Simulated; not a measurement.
# V2Mn2, PBEsol +U with spin-orbit coupling: a self-consistent calculation at fixed positions

Program: an electronic-structure code (development build), plane waves with its own PAW datasets. The cell is a known structure type with other elements put in, at an estimated volume. It was generated, and needn't be a real material.

## Input

Lengths are in Å, energies in eV and positions fractional. Keys for the starting density, mixing and convergence are left out.

```yaml
crystal:
  lattice:
    - [2.693519, 2.693519, 0.0]
    - [2.693519, -2.693519, 0.0]
    - [0.0, 0.0, 3.230337]
  atoms:
    - { symbol: V, position: [0.0, 0.0, 0.0], spin: 2, spin_axis: [-0.55157, 0.70605, -0.44416] }
    - { symbol: V, position: [0.5, 0.5, 0.0], spin: 2, spin_axis: [-0.55157, 0.70605, -0.44416] }
    - { symbol: Mn, position: [0.0, 0.5, 0.5], spin: 4.5, spin_axis: [-0.55157, 0.70605, -0.44416] }
    - { symbol: Mn, position: [0.5, 0.0, 0.5], spin: 4.5, spin_axis: [-0.55157, 0.70605, -0.44416] }
kpoints:
  mp_grid: { grid: [5, 5, 6], shift: [0.0, 0.0, 0.5] }
magnetization:
  noncollinear: true
  spin_orbit: true
scf:
  occupations: { method: fermi_dirac }
hamiltonian:
  pseudopotentials: { kind: paw_fr }
  xc: pbesol
  hubbard:
    projectors: all-electron-ortho-atomic
    sites:
      - { species: Mn, l: d, u_eff: 4.94 }
      - { species: V, l: d, u_eff: 5.98 }
basis:
  ecutwfc: 420
```

## Result

- Free energy: -13491.8184 eV per cell, -3372.9546 eV per atom (its zero depends on the PAW datasets)
- Energy extrapolated to zero smearing: -13491.7971 eV per cell
- Valence electrons: 56
- k-points at the start of the run: 75
- Spin: spinor wavefunctions
- Total spin moment of the cell: about (0.0, 0.2, 0.0) μB

Electrons near each atom are the smooth valence density's integral over a sphere (radii in Å: V 1.40, Mn 1.40). The spheres may overlap, only waves up to 11 Å⁻¹ are summed, and the values aren't ionic charges. The spin moments are the program's own, under a smooth weight round each atom that overlaps its neighbours', so an atom can show some of a neighbour's spin and they needn't add up to the total.

| Atom | Electrons | Spin moment (x, y, z), μB |
|---|---|---|
| V 1 | 12.88 | 0.61, -2.63, -0.03 |
| V 2 | 12.88 | 0.61, -2.63, -0.03 |
| Mn 3 | 15.04 | -0.71, 3.02, 0.03 |
| Mn 4 | 15.04 | -0.71, 3.02, 0.03 |

Eigenvalues of the Hubbard occupation matrices (spin and orbital together):

- V 1 3d: 0.04 0.05 0.06 0.07 0.07 0.49 0.68 0.86 0.86 0.89
- V 2 3d: 0.04 0.05 0.06 0.07 0.07 0.49 0.68 0.86 0.86 0.89
- Mn 3 3d: 0.11 0.12 0.23 0.23 0.26 0.94 0.95 0.96 0.96 0.97
- Mn 4 3d: 0.11 0.12 0.23 0.23 0.26 0.94 0.95 0.96 0.96 0.97

Long-wave Fourier components of the smooth valence density, as the integral over the cell of the density times exp(-iG·r), in electrons:

| h k l | d, Å | Re | Im |
|---|---|---|---|
| 0 0 1 | 3.230 | -3.95 | 0.00 |
| 1 1 0 | 2.693 | -3.81 | 0.00 |
| 1 -1 0 | 2.693 | -3.81 | 0.00 |
| 1 1 1 | 2.069 | 27.5 | 0.00 |
| 1 1 -1 | 2.069 | 27.5 | 0.00 |
| 1 -1 1 | 2.069 | 27.5 | 0.00 |
| 1 -1 -1 | 2.069 | 27.5 | 0.00 |
| 0 2 0 | 1.905 | 25.1 | 0.00 |
| 2 0 0 | 1.905 | 25.1 | 0.00 |
| 0 2 1 | 1.641 | -3.04 | 0.00 |
| 0 2 -1 | 1.641 | -3.04 | 0.00 |
| 2 0 1 | 1.641 | -3.04 | 0.00 |
| 2 0 -1 | 1.641 | -3.04 | 0.00 |
| 0 0 2 | 1.615 | 20.2 | 0.00 |

This state isn't known to be the ground state.
